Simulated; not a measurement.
# Sc2Ge2Au2, a composed functional: a self-consistent calculation at fixed positions

Program: an electronic-structure code (development build), plane waves with its own PAW datasets. The cell matches entry 1510169 of the Crystallography Open Database, at 1.022 times its volume per atom.

## Input

Lengths are in Å, energies in eV and positions fractional. Keys for the starting density, mixing and convergence are left out.

```yaml
crystal:
  lattice:
    - [2.169494, 3.757673, 0.0]
    - [-2.169494, 3.757673, 0.0]
    - [0.0, 0.0, 6.894723]
  atoms:
    - { symbol: Sc, position: [0.0, 0.0, 0.0012] }
    - { symbol: Sc, position: [0.0, 0.0, 0.5012] }
    - { symbol: Ge, position: [0.3333, 0.3334, 0.298] }
    - { symbol: Ge, position: [0.6666, 0.6667, 0.798] }
    - { symbol: Au, position: [0.3333, 0.3334, 0.7] }
    - { symbol: Au, position: [0.6666, 0.6667, 0.2] }
kpoints:
  mp_grid: { grid: [5, 5, 3], shift: [0.0, 0.0, 0.0] }
magnetization:
  spin_polarized: false
scf:
  occupations: { method: cold, width: 0.023 }
  lower_state_search: "off"
hamiltonian:
  pseudopotentials: { kind: paw }
  xc: { exchange: pbe, correlation: lda }
basis:
  ecutwfc: 420
```

## Result

- Free energy: -39465.1346 eV per cell, -6577.5224 eV per atom (its zero depends on the PAW datasets)
- Energy extrapolated to zero smearing: -39465.1344 eV per cell
- Valence electrons: 88
- k-points at the start of the run: 24
- Spin: not polarised

Electrons near each atom are the smooth valence density's integral over a sphere (radii in Å: Sc 1.40, Ge 1.40, Au 1.40). The spheres may overlap, only waves up to 11 Å⁻¹ are summed, and the values aren't ionic charges.

| Atom | Electrons |
|---|---|
| Sc 1 | 9.51 |
| Sc 2 | 9.51 |
| Ge 3 | 13.20 |
| Ge 4 | 13.20 |
| Au 5 | 18.12 |
| Au 6 | 18.12 |

Long-wave Fourier components of the smooth valence density, as its integral over the cell times exp(-iG·r), in electrons:

| h k l | d, Å | Re | Im |
|---|---|---|---|
| 0 1 0 | 3.758 | -9.80 | 0.01 |
| 1 0 0 | 3.758 | -9.80 | -0.01 |
| 1 1 0 | 3.758 | -9.78 | 0.00 |
| 0 0 2 | 3.447 | -24.3 | -3.73 |
| 0 1 1 | 3.300 | 3.99 | 12.1 |
| 0 1 -1 | 3.300 | -3.99 | 12.1 |
| 1 0 1 | 3.300 | 3.99 | 12.1 |
| 1 0 -1 | 3.300 | -3.99 | 12.1 |
| 1 1 1 | 3.300 | -3.99 | -12.1 |
| 1 1 -1 | 3.300 | 3.99 | -12.1 |
| 0 1 2 | 2.540 | 26.0 | 0.64 |
| 0 1 -2 | 2.540 | 26.0 | -0.65 |
| 1 0 2 | 2.540 | 26.0 | 0.65 |
| 1 0 -2 | 2.540 | 26.0 | -0.64 |

This state isn't known to be the ground state.
